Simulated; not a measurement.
# Te2AgSb, HSE06: a self-consistent calculation at fixed positions

Program: an electronic-structure code (development build), plane waves with its own PAW datasets. The cell is strained, with displaced atoms. It was generated, and needn't be a real material.

## Input

Lengths are in Å, energies in eV and positions fractional. Keys for the starting density, mixing and convergence are left out.

```yaml
crystal:
  lattice:
    - [4.375551, 0.035265, 0.050026]
    - [-2.157235, 3.740888, -0.010098]
    - [-2.095901, 1.263333, 7.00578]
  atoms:
    - { symbol: Te, position: [0.265454, 0.81822, 0.692983] }
    - { symbol: Te, position: [0.869354, 0.338814, 0.270416] }
    - { symbol: Ag, position: [0.544285, 0.504561, 0.508519] }
    - { symbol: Sb, position: [0.953733, 0.983256, 0.001875] }
kpoints:
  mp_grid: { grid: [3, 3, 2], shift: [0, 0, 0] }
magnetization:
  spin_polarized: false
scf:
  occupations: { method: methfessel_paxton, width: 0.0514 }
hamiltonian:
  pseudopotentials: { kind: paw }
  xc: hse06
basis:
  ecutwfc: 420
```

## Result

The hybrid ran on the mesh above. Its free energy and density were then corrected to a 5×5×3 mesh, by adding the change that a PBE run showed between the two meshes.

- Free energy: -28051.1324 eV per cell, -7012.7831 eV per atom (its zero depends on the PAW datasets)
- Valence electrons: 66
- k-points at the start of the run: 10
- Spin: not polarised

Electrons near each atom are the smooth valence density's integral over a sphere (radii in Å: Te 1.40, Ag 1.40, Sb 1.40). The spheres may overlap, only waves up to 11 Å⁻¹ are summed, and the values aren't ionic charges.

| Atom | Electrons |
|---|---|
| Te 1 | 14.08 |
| Te 2 | 14.08 |
| Ag 3 | 18.08 |
| Sb 4 | 12.84 |

Long-wave Fourier components of the smooth valence density, as the integral over the cell of the density times exp(-iG·r), in electrons:

| h k l | d, Å | Re | Im |
|---|---|---|---|
| 0 0 1 | 7.024 | -11.0 | 0.03 |
| 1 0 0 | 3.762 | 2.39 | 3.91 |
| 0 1 0 | 3.695 | -5.48 | 2.08 |
| 1 -1 -1 | 3.686 | -4.46 | 4.79 |
| 1 -1 0 | 3.555 | 2.77 | -3.09 |
| 1 0 -1 | 3.554 | 4.94 | 10.7 |
| 0 1 1 | 3.548 | 4.98 | 7.31 |
| 0 0 2 | 3.512 | 5.43 | -6.02 |
| 1 0 1 | 3.121 | 36.6 | -6.68 |
| 0 1 -1 | 3.048 | 37.0 | -9.31 |
| 1 -1 -2 | 3.035 | 39.5 | -2.92 |
| 1 -1 1 | 2.826 | 5.13 | 6.68 |
| 0 1 2 | 2.816 | 5.30 | -0.11 |
| 1 0 -2 | 2.792 | -1.77 | 2.89 |

This state isn't known to be the ground state.
